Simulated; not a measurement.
# Sr2Co2O6, r2SCAN: a self-consistent calculation at fixed positions

Program: an electronic-structure code (development build), plane waves with its own PAW datasets. The cell is a slab in vacuum. It was generated, and needn't be a real material.

## Input

Lengths are in Å, energies in eV and positions fractional. Keys for the starting density, mixing and convergence are left out.

```yaml
crystal:
  lattice:
    - [3.862206, 0.0, 0.0]
    - [-0.159659, -3.758823, 0.0]
    - [0.0, 0.0, 17.038165]
  atoms:
    - { symbol: Sr, position: [0.017024, 0.095654, 0.044884] }
    - { symbol: Sr, position: [0.086711, 0.031351, 0.285827] }
    - { symbol: Co, position: [0.531074, 0.491163, 0.16962] }
    - { symbol: Co, position: [0.593692, 0.579041, 0.40404] }
    - { symbol: O, position: [0.080556, 0.576662, 0.172209] }
    - { symbol: O, position: [0.091814, 0.513525, 0.387091] }
    - { symbol: O, position: [0.514904, 0.52985, 0.051973] }
    - { symbol: O, position: [0.538638, 0.522708, 0.26979] }
    - { symbol: O, position: [0.557327, 0.971513, 0.178196] }
    - { symbol: O, position: [0.592653, 0.02992, 0.389537] }
kpoints:
  mp_grid: { grid: [5, 5, 1], shift: [0.0, 0.0, 0.0] }
magnetization:
  spin_polarized: false
scf:
  occupations: { method: fermi_dirac, width: 0.0986 }
  lower_state_search: "off"
hamiltonian:
  pseudopotentials: { kind: paw }
  xc: r2scan
basis:
  ecutwfc: 500
```

## Result

- Free energy: -20782.9471 eV per cell, -2078.2947 eV per atom (its zero depends on the PAW datasets)
- Energy extrapolated to zero smearing: -20782.6950 eV per cell
- Valence electrons: 90
- k-points at the start of the run: 13
- Spin: not polarised

Electrons near each atom are the smooth valence density's integral over a sphere (radii in Å: Sr 1.40, Co 1.39, O 0.95). The spheres may overlap, only waves up to 11 Å⁻¹ are summed, and the values aren't ionic charges.

| Atom | Electrons |
|---|---|
| Sr 1 | 8.01 |
| Sr 2 | 8.11 |
| Co 3 | 18.21 |
| Co 4 | 17.13 |
| O 5 | 5.66 |
| O 6 | 5.57 |
| O 7 | 5.61 |
| O 8 | 5.69 |
| O 9 | 5.66 |
| O 10 | 5.65 |

Long-wave Fourier components of the smooth valence density, as its integral over the cell times exp(-iG·r), in electrons:

| h k l | d, Å | Re | Im |
|---|---|---|---|
| 0 0 1 | 17.038 | 2.57 | -62.6 |
| 0 0 2 | 8.519 | -9.27 | 0.35 |
| 0 0 3 | 5.679 | -1.88 | -21.2 |
| 0 0 4 | 4.260 | -16.9 | 16.9 |
| 1 0 0 | 3.859 | -24.2 | 7.54 |
| 1 0 1 | 3.763 | 7.12 | 13.4 |
| 1 0 -1 | 3.763 | -1.25 | -23.2 |
| 0 1 0 | 3.759 | -24.6 | 5.71 |
| 0 1 1 | 3.671 | 6.86 | 11.9 |
| 0 1 -1 | 3.671 | -2.18 | -23.5 |
| 1 0 2 | 3.515 | -0.16 | 4.67 |
| 1 0 -2 | 3.515 | 8.60 | 1.18 |
| 0 1 2 | 3.439 | -2.16 | 0.89 |
| 0 1 -2 | 3.439 | 6.38 | -2.49 |

This state isn't known to be the ground state.
